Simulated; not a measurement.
# Cs2Cl6VNa, r2SCAN: a self-consistent calculation at fixed positions

Program: an electronic-structure code (development build), plane waves with its own PAW datasets. The cell is a crystal's, with a point defect. It was generated, and needn't be a real material.

## Input

Lengths are in Å, energies in eV and positions fractional. Keys for the starting density, mixing and convergence are left out.

```yaml
crystal:
  lattice:
    - [0.012318, 5.334264, 5.216123]
    - [5.243179, 0.016619, 5.211822]
    - [5.286199, 5.372984, -0.026402]
  atoms:
    - { symbol: Cs, position: [0.248331, 0.245899, 0.258892] }
    - { symbol: Cs, position: [0.745263, 0.754668, 0.755656] }
    - { symbol: Cl, position: [0.484041, 0.494427, 0.508209] }
    - { symbol: V, position: [0.005398, 0.000502, 0.002217] }
    - { symbol: Na, position: [0.230394, 0.752274, 0.775753] }
    - { symbol: Cl, position: [0.772117, 0.230301, 0.773518] }
    - { symbol: Cl, position: [0.775128, 0.235166, 0.232729] }
    - { symbol: Cl, position: [0.240248, 0.762817, 0.226646] }
    - { symbol: Cl, position: [0.774075, 0.766067, 0.231498] }
    - { symbol: Cl, position: [0.235962, 0.235913, 0.773091] }
kpoints:
  mp_grid: { grid: [3, 3, 3], shift: [0.0, 0.0, 0.0] }
magnetization:
  spin_polarized: false
scf:
  occupations: { method: gaussian, width: 0.0427 }
  lower_state_search: "off"
hamiltonian:
  pseudopotentials: { kind: paw }
  xc: r2scan
basis:
  ecutwfc: 500
```

## Result

- Free energy: -22291.4263 eV per cell, -2229.1426 eV per atom (its zero depends on the PAW datasets)
- Energy extrapolated to zero smearing: -22291.4089 eV per cell
- Valence electrons: 82
- k-points at the start of the run: 14
- Spin: not polarised

Electrons near each atom are the smooth valence density's integral over a sphere (radii in Å: Cs 1.40, Cl 1.28, V 1.40, Na 1.40). The spheres may overlap, only waves up to 11 Å⁻¹ are summed, and the values aren't ionic charges.

| Atom | Electrons |
|---|---|
| Cs 1 | 6.67 |
| Cs 2 | 6.67 |
| Cl 3 | 6.23 |
| V 4 | 11.94 |
| Na 5 | 8.21 |
| Cl 6 | 6.20 |
| Cl 7 | 6.19 |
| Cl 8 | 6.20 |
| Cl 9 | 6.20 |
| Cl 10 | 6.21 |

Long-wave Fourier components of the smooth valence density, as the integral over the cell of the density times exp(-iG·r), in electrons:

| h k l | d, Å | Re | Im |
|---|---|---|---|
| 0 0 1 | 6.134 | 10.4 | 1.94 |
| 1 1 1 | 6.093 | 8.53 | 0.70 |
| 1 0 0 | 6.075 | 9.66 | -2.93 |
| 0 1 0 | 6.068 | 8.60 | 1.63 |
| 1 0 1 | 5.345 | 18.4 | -0.59 |
| 0 1 1 | 5.258 | 14.4 | 0.45 |
| 1 1 0 | 5.227 | 18.2 | 0.82 |
| 1 1 2 | 3.768 | 11.5 | -0.87 |
| 0 1 -1 | 3.745 | 16.5 | 1.55 |
| 2 1 1 | 3.729 | 16.4 | 1.19 |
| 1 -1 0 | 3.729 | 11.2 | 0.78 |
| 1 0 -1 | 3.718 | 11.5 | 0.17 |
| 1 2 1 | 3.696 | 10.9 | 0.04 |
| 1 0 2 | 3.226 | 4.53 | 2.42 |

This state isn't known to be the ground state.
